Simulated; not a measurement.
# ScBi, a composed functional: a self-consistent calculation at fixed positions

Program: an electronic-structure code (development build), plane waves with its own PAW datasets. The cell is a known structure type with other elements put in, at an estimated volume. It was generated, and needn't be a real material.

## Input

Lengths are in Å, energies in eV and positions fractional. Keys for the starting density, mixing and convergence are left out.

```yaml
crystal:
  lattice:
    - [0.0, 2.990052, 2.990052]
    - [2.990052, 0.0, 2.990052]
    - [2.990052, 2.990052, 0.0]
  atoms:
    - { symbol: Sc, position: [0.0, 0.0, 0.0] }
    - { symbol: Bi, position: [0.5, 0.5, 0.5] }
kpoints:
  mp_grid: { grid: [5, 5, 5], shift: [0.0, 0.0, 0.0] }
magnetization:
  spin_polarized: false
scf:
  occupations: { method: fermi_dirac }
  lower_state_search: "off"
hamiltonian:
  pseudopotentials: { kind: paw }
  xc: { exchange: r2scan, correlation: pbesol }
basis:
  ecutwfc: 500
```

## Result

- Free energy: -14571.6519 eV per cell, -7285.8259 eV per atom (its zero depends on the PAW datasets)
- Energy extrapolated to zero smearing: -14571.6476 eV per cell
- Valence electrons: 26
- k-points at the start of the run: 10
- Spin: not polarised

Electrons near each atom are the smooth valence density's integral over a sphere (radii in Å: Sc 1.40, Bi 1.40). The spheres may overlap, only waves up to 11 Å⁻¹ are summed, and the values aren't ionic charges.

| Atom | Electrons |
|---|---|
| Sc 1 | 9.39 |
| Bi 2 | 13.15 |

Long-wave Fourier components of the smooth valence density, as its integral over the cell times exp(-iG·r), in electrons:

| h k l | d, Å | Re | Im |
|---|---|---|---|
| 0 1 0 | 3.453 | -2.21 | 0.00 |
| 1 0 0 | 3.453 | -2.21 | 0.00 |
| 0 0 1 | 3.453 | -2.21 | 0.00 |
| 1 1 1 | 3.453 | -2.21 | 0.00 |
| 0 1 1 | 2.990 | 14.1 | 0.00 |
| 1 0 1 | 2.990 | 14.1 | 0.00 |
| 1 1 0 | 2.990 | 14.1 | 0.00 |
| 0 1 -1 | 2.114 | 9.15 | 0.00 |
| 1 0 -1 | 2.114 | 9.15 | 0.00 |
| 1 1 2 | 2.114 | 9.15 | 0.00 |
| 1 2 1 | 2.114 | 9.15 | 0.00 |
| 1 -1 0 | 2.114 | 9.15 | 0.00 |
| 2 1 1 | 2.114 | 9.15 | 0.00 |
| 0 2 1 | 1.803 | 0.08 | 0.00 |

This state isn't known to be the ground state.
